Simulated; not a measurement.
# F6HPd, HSE06: a self-consistent calculation at fixed positions

Program: an electronic-structure code (development build), plane waves with its own PAW datasets. The cell is a known structure type with other elements put in, at an estimated volume. It was generated, and needn't be a real material.

## Input

Lengths are in Å, energies in eV and positions fractional. Keys for the starting density, mixing and convergence are left out.

```yaml
crystal:
  lattice:
    - [4.717294, 0.0, 0.0]
    - [-2.358647, 4.085298, 0.0]
    - [-2.358647, 1.361766, 4.454194]
  atoms:
    - { symbol: F, position: [0.25, 0.083, 0.751] }
    - { symbol: F, position: [0.917, 0.416, 0.751] }
    - { symbol: F, position: [0.584, 0.75, 0.751] }
    - { symbol: F, position: [0.75, 0.917, 0.249] }
    - { symbol: F, position: [0.083, 0.584, 0.249] }
    - { symbol: F, position: [0.416, 0.25, 0.249] }
    - { symbol: H, position: [0.5, 0.5, 0.5] }
    - { symbol: Pd, position: [0.0, 0.0, 0.0] }
kpoints:
  mp_grid: { grid: [3, 3, 3], shift: [0, 0, 0] }
magnetization:
  spin_polarized: false
scf:
  occupations: { method: gaussian, width: 0.1866 }
hamiltonian:
  pseudopotentials: { kind: paw }
  xc: hse06
basis:
  ecutwfc: 420
```

## Result

The hybrid ran on the mesh above. Its free energy and density were then corrected to a 5×5×4 mesh, by adding the change that a PBE run showed between the two meshes.

- Free energy: -11827.5654 eV per cell, -1478.4457 eV per atom (its zero depends on the PAW datasets)
- Valence electrons: 61
- k-points at the start of the run: 6
- Spin: not polarised

Electrons near each atom are the smooth valence density's integral over a sphere (radii in Å: F 0.96, H 0.66, Pd 1.40). The spheres may overlap, only waves up to 11 Å⁻¹ are summed, and the values aren't ionic charges.

| Atom | Electrons |
|---|---|
| F 1 | 6.63 |
| F 2 | 6.63 |
| F 3 | 6.63 |
| F 4 | 6.63 |
| F 5 | 6.63 |
| F 6 | 6.63 |
| H 7 | 0.19 |
| Pd 8 | 17.90 |

Long-wave Fourier components of the smooth valence density, as its integral over the cell times exp(-iG·r), in electrons:

| h k l | d, Å | Re | Im |
|---|---|---|---|
| 0 0 1 | 4.454 | 13.8 | 0.00 |
| 0 1 0 | 3.907 | 12.8 | 0.00 |
| 1 0 0 | 3.907 | 12.8 | 0.00 |
| 1 -1 -1 | 3.907 | 12.8 | 0.00 |
| 0 1 1 | 3.485 | 12.7 | 0.00 |
| 1 0 -1 | 3.485 | 12.7 | 0.00 |
| 1 -1 0 | 3.485 | 12.7 | 0.00 |
| 0 1 -1 | 2.586 | 10.1 | 0.00 |
| 1 0 1 | 2.586 | 10.1 | 0.00 |
| 1 -1 -2 | 2.586 | 10.1 | 0.00 |
| 1 1 0 | 2.359 | -4.61 | 0.00 |
| 1 -2 -1 | 2.359 | -4.61 | 0.00 |
| 2 -1 -1 | 2.359 | -4.61 | 0.00 |
| 0 1 2 | 2.236 | 8.32 | 0.00 |

This state isn't known to be the ground state.
